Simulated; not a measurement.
# Ga2Ge2Tb2, BLYP: a self-consistent calculation at fixed positions

Program: an electronic-structure code (development build), plane waves with its own PAW datasets. The cell is a known structure type with other elements put in, then strained and with its atoms displaced. It was generated, and needn't be a real material.

## Input

Lengths are in Å, energies in eV and positions fractional. Keys for the starting density, mixing and convergence are left out.

```yaml
crystal:
  lattice:
    - [4.648954, -0.034896, -0.007001]
    - [-2.354698, 4.100533, 0.077648]
    - [-0.011375, 0.139101, 7.125862]
  atoms:
    - { symbol: Ga, position: [0.340371, 0.670044, 0.054578] }
    - { symbol: Ga, position: [0.65058, 0.32963, 0.568374] }
    - { symbol: Ge, position: [0.338192, 0.701194, 0.435804] }
    - { symbol: Ge, position: [0.69632, 0.366801, 0.939877] }
    - { symbol: Tb, position: [0.961131, 0.013469, 0.245288] }
    - { symbol: Tb, position: [0.998254, 0.995241, 0.731765] }
kpoints:
  mp_grid: { grid: [5, 5, 3], shift: [0.0, 0.5, 0.0] }
magnetization:
  spin_polarized: false
scf:
  occupations: { method: fermi_dirac, width: 0.1463 }
  lower_state_search: "off"
hamiltonian:
  pseudopotentials: { kind: paw }
  xc: blyp
basis:
  ecutwfc: 420
```

## Result

- Free energy: -36119.9652 eV per cell, -6019.9942 eV per atom (its zero depends on the PAW datasets)
- Energy extrapolated to zero smearing: -36118.6929 eV per cell
- Valence electrons: 92
- k-points at the start of the run: 38
- Spin: not polarised

Electrons near each atom are the smooth valence density's integral over a sphere (radii in Å: Ga 1.40, Ge 1.40, Tb 1.40). The spheres may overlap, only waves up to 11 Å⁻¹ are summed, and the values aren't ionic charges.

| Atom | Electrons |
|---|---|
| Ga 1 | 12.02 |
| Ga 2 | 12.05 |
| Ge 3 | 12.92 |
| Ge 4 | 12.94 |
| Tb 5 | 16.96 |
| Tb 6 | 16.94 |

Long-wave Fourier components of the smooth valence density, as its integral over the cell times exp(-iG·r), in electrons:

| h k l | d, Å | Re | Im |
|---|---|---|---|
| 0 0 1 | 7.122 | -0.94 | 0.56 |
| 0 1 0 | 4.080 | 7.21 | 1.61 |
| 1 -1 0 | 4.065 | 5.23 | 2.71 |
| 1 0 0 | 4.014 | 6.31 | 4.30 |
| 0 1 1 | 3.599 | 7.02 | -2.45 |
| 1 -1 -1 | 3.563 | -17.9 | -0.87 |
| 0 0 2 | 3.561 | 3.46 | -2.61 |
| 1 0 1 | 3.521 | -9.34 | 3.14 |
| 1 -1 1 | 3.499 | 17.6 | 1.69 |
| 0 1 -1 | 3.485 | -16.8 | 1.17 |
| 1 0 -1 | 3.473 | 11.3 | 1.90 |
| 0 1 2 | 2.735 | -36.3 | -0.96 |
| 1 -1 -2 | 2.707 | -33.1 | 1.39 |
| 1 0 2 | 2.686 | -32.4 | -4.67 |

This state isn't known to be the ground state.
